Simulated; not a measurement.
# Na2Sc2Te4, a composed functional: a self-consistent calculation at fixed positions

Program: an electronic-structure code (development build), plane waves with its own PAW datasets. The cell is strained, with displaced atoms. It was generated, and needn't be a real material.

## Input

Lengths are in Å, energies in eV and positions fractional. Keys for the starting density, mixing and convergence are left out.

```yaml
crystal:
  lattice:
    - [6.437868, 3.687713, -0.09964]
    - [-2.149614, 3.69405, -0.006206]
    - [-2.230906, 1.171666, 7.505622]
  atoms:
    - { symbol: Na, position: [0.979188, 0.991386, 0.007916] }
    - { symbol: Na, position: [0.509614, 0.474113, 0.009907] }
    - { symbol: Sc, position: [0.238054, 0.219493, 0.510771] }
    - { symbol: Sc, position: [0.7532, 0.743441, 0.498937] }
    - { symbol: Te, position: [0.088905, 0.599993, 0.714675] }
    - { symbol: Te, position: [0.603872, 0.123177, 0.714883] }
    - { symbol: Te, position: [0.363807, 0.845381, 0.278923] }
    - { symbol: Te, position: [0.872589, 0.353424, 0.283121] }
kpoints:
  mp_grid: { grid: [3, 5, 3], shift: [0.5, 0.5, 0.5] }
magnetization:
  spin_polarized: false
scf:
  occupations: { method: fermi_dirac }
  lower_state_search: "off"
hamiltonian:
  pseudopotentials: { kind: paw }
  xc: { exchange: r2scan, correlation: pbe }
basis:
  ecutwfc: 500
```

## Result

- Free energy: -35247.5970 eV per cell, -4405.9496 eV per atom (its zero depends on the PAW datasets)
- Energy extrapolated to zero smearing: -35247.5969 eV per cell
- Valence electrons: 104
- k-points at the start of the run: 23
- Spin: not polarised

Electrons near each atom are the smooth valence density's integral over a sphere (radii in Å: Na 1.40, Sc 1.40, Te 1.40). The spheres may overlap, only waves up to 11 Å⁻¹ are summed, and the values aren't ionic charges.

| Atom | Electrons |
|---|---|
| Na 1 | 8.19 |
| Na 2 | 8.18 |
| Sc 3 | 9.30 |
| Sc 4 | 9.35 |
| Te 5 | 14.27 |
| Te 6 | 14.24 |
| Te 7 | 14.20 |
| Te 8 | 14.26 |

Long-wave Fourier components of the smooth valence density, as its integral over the cell times exp(-iG·r), in electrons:

| h k l | d, Å | Re | Im |
|---|---|---|---|
| 0 0 1 | 7.490 | -14.8 | -0.53 |
| 1 0 0 | 7.286 | 2.20 | 2.18 |
| 1 0 -1 | 5.798 | -0.54 | 0.72 |
| 1 0 1 | 4.790 | -2.15 | 1.40 |
| 0 1 0 | 4.113 | -0.35 | -1.62 |
| 0 1 1 | 4.106 | 1.67 | -0.95 |
| 0 0 2 | 3.745 | -12.2 | -3.59 |
| 1 -1 -1 | 3.671 | 4.17 | 0.49 |
| 1 1 0 | 3.653 | -1.33 | -0.44 |
| 2 0 0 | 3.643 | 5.49 | 1.58 |
| 1 0 -2 | 3.620 | 0.69 | 0.84 |
| 2 0 -1 | 3.550 | -14.4 | -6.04 |
| 1 -1 0 | 3.515 | -14.8 | -1.80 |
| 1 1 1 | 3.491 | -12.2 | -7.31 |

This state isn't known to be the ground state.
